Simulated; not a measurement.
# Br8PdCd2Rb2, a composed functional: a self-consistent calculation at fixed positions

Program: an electronic-structure code (development build), plane waves with its own PAW datasets. The cell is a known structure type with other elements put in, at an estimated volume. It was generated, and needn't be a real material.

## Input

Lengths are in Å, energies in eV and positions fractional. Keys for the starting density, mixing and convergence are left out.

```yaml
crystal:
  lattice:
    - [5.8977, 3.531554, 0.0]
    - [5.8977, -3.531554, 0.0]
    - [3.40319, 0.0, -9.610304]
  atoms:
    - { symbol: Br, position: [0.9144, 0.9144, 0.695] }
    - { symbol: Br, position: [0.0856, 0.0856, 0.305] }
    - { symbol: Pd, position: [0.0, 0.0, 0.0] }
    - { symbol: Br, position: [0.3484, 0.3484, 0.4979] }
    - { symbol: Br, position: [0.6516, 0.6516, 0.5021] }
    - { symbol: Br, position: [0.8968, 0.373, 0.8663] }
    - { symbol: Br, position: [0.627, 0.1032, 0.1337] }
    - { symbol: Br, position: [0.1032, 0.627, 0.1337] }
    - { symbol: Br, position: [0.373, 0.8968, 0.8663] }
    - { symbol: Cd, position: [0.1321, 0.1321, 0.6074] }
    - { symbol: Cd, position: [0.8679, 0.8679, 0.3926] }
    - { symbol: Rb, position: [0.3973, 0.3973, 0.8335] }
    - { symbol: Rb, position: [0.6027, 0.6027, 0.1665] }
kpoints:
  mp_grid: { grid: [3, 3, 2], shift: [0.0, 0.0, 0.5] }
magnetization:
  spin_polarized: false
scf:
  occupations: { method: gaussian, width: 0.048 }
  lower_state_search: "off"
hamiltonian:
  pseudopotentials: { kind: paw }
  xc: { exchange: r2scan, correlation: pbesol }
basis:
  ecutwfc: 500
```

## Result

- Free energy: -52525.5443 eV per cell, -4040.4265 eV per atom (its zero depends on the PAW datasets)
- Energy extrapolated to zero smearing: -52525.5443 eV per cell
- Valence electrons: 132
- k-points at the start of the run: 6
- Spin: not polarised

Electrons near each atom are the smooth valence density's integral over a sphere (radii in Å: Br 1.40, Pd 1.40, Cd 1.40, Rb 1.40). The spheres may overlap, only waves up to 11 Å⁻¹ are summed, and the values aren't ionic charges.

| Atom | Electrons |
|---|---|
| Br 1 | 6.16 |
| Br 2 | 6.16 |
| Pd 3 | 17.43 |
| Br 4 | 6.16 |
| Br 5 | 6.16 |
| Br 6 | 6.20 |
| Br 7 | 6.20 |
| Br 8 | 6.20 |
| Br 9 | 6.20 |
| Cd 10 | 18.66 |
| Cd 11 | 18.66 |
| Rb 12 | 7.46 |
| Rb 13 | 7.46 |

Long-wave Fourier components of the smooth valence density, as its integral over the cell times exp(-iG·r), in electrons:

| h k l | d, Å | Re | Im |
|---|---|---|---|
| 0 0 1 | 9.610 | -4.43 | 0.00 |
| 0 1 0 | 5.962 | 32.7 | 0.00 |
| 1 0 0 | 5.962 | 32.7 | 0.00 |
| 1 1 1 | 5.708 | 37.7 | 0.00 |
| 1 1 0 | 5.559 | 15.2 | 0.00 |
| 0 1 1 | 5.529 | 14.3 | 0.00 |
| 1 0 1 | 5.529 | 14.3 | 0.00 |
| 0 0 2 | 4.805 | 16.1 | 0.00 |
| 0 1 -1 | 4.703 | -21.9 | 0.00 |
| 1 0 -1 | 4.703 | -21.9 | 0.00 |
| 1 1 2 | 4.442 | -12.0 | 0.00 |
| 1 1 -1 | 4.238 | 2.02 | 0.00 |
| 0 1 2 | 4.119 | -0.56 | 0.00 |
| 1 0 2 | 4.119 | -0.56 | 0.00 |

This state isn't known to be the ground state.
